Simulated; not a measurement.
# TlW3B, PBE +U: a self-consistent calculation at fixed positions

Program: an electronic-structure code (development build), plane waves with its own PAW datasets. The cell is a known structure type with other elements put in, then strained and with its atoms displaced. It was generated, and needn't be a real material.

## Input

Lengths are in Å, energies in eV and positions fractional. Keys for the starting density, mixing and convergence are left out.

```yaml
crystal:
  lattice:
    - [4.305461, -0.094694, 0.073811]
    - [-0.094694, 4.446318, -0.057198]
    - [0.073811, -0.057198, 4.328691]
  atoms:
    - { symbol: Tl, position: [0.954236, 0.992978, 0.96274] }
    - { symbol: W, position: [0.995957, 0.499906, 0.509391] }
    - { symbol: W, position: [0.474545, 0.001207, 0.461463] }
    - { symbol: W, position: [0.507837, 0.514959, 0.992837] }
    - { symbol: B, position: [0.502017, 0.479867, 0.507492] }
kpoints:
  mp_grid: { grid: [4, 4, 4], shift: [0.5, 0.0, 0.5] }
magnetization:
  spin_polarized: true
scf:
  occupations: { method: cold, width: 0.0648 }
hamiltonian:
  pseudopotentials: { kind: paw }
  xc: pbe
  hubbard:
    projectors: all-electron-ortho-atomic
    sites: [{ species: W, l: d, u_eff: 3.26 }]
basis:
  ecutwfc: 420
```

## Result

- Free energy: -42739.0117 eV per cell, -8547.8023 eV per atom (its zero depends on the PAW datasets)
- Energy extrapolated to zero smearing: -42739.0120 eV per cell
- Valence electrons: 58
- k-points at the start of the run: 32
- Spin: collinear
- Total spin moment of the cell: about 0.2 μB

Electrons near each atom are the smooth valence density's integral over a sphere (radii in Å: Tl 1.40, W 1.40, B 1.15). The spheres may overlap, only waves up to 11 Å⁻¹ are summed, and the values aren't ionic charges. The spin moments are the program's own, from other spheres that don't overlap.

| Atom | Electrons | Spin moment, μB |
|---|---|---|
| Tl 1 | 11.50 | 0.00 |
| W 2 | 12.45 | -0.30 |
| W 3 | 12.37 | 0.90 |
| W 4 | 12.45 | -0.48 |
| B 5 | 3.58 | 0.01 |

Long-wave Fourier components of the smooth valence density, as its integral over the cell times exp(-iG·r), in electrons:

| h k l | d, Å | Re | Im |
|---|---|---|---|
| 0 1 0 | 4.442 | -2.89 | 1.03 |
| 0 0 1 | 4.326 | -2.79 | 0.90 |
| 1 0 0 | 4.301 | -3.06 | 1.82 |
| 1 -1 0 | 3.158 | 1.00 | 0.38 |
| 0 1 -1 | 3.139 | 1.26 | 2.39 |
| 1 0 1 | 3.102 | -0.47 | 6.78 |
| 0 1 1 | 3.061 | 1.04 | 0.23 |
| 1 1 0 | 3.026 | 0.72 | 0.05 |
| 1 0 -1 | 3.000 | 1.18 | -0.12 |
| 1 -1 1 | 2.603 | 21.8 | 5.67 |
| 1 -1 -1 | 2.501 | 21.6 | 0.20 |
| 1 1 1 | 2.487 | 20.1 | 4.27 |
| 1 1 -1 | 2.472 | 21.1 | -0.74 |
| 0 2 0 | 2.221 | 19.5 | -0.35 |

This state isn't known to be the ground state.
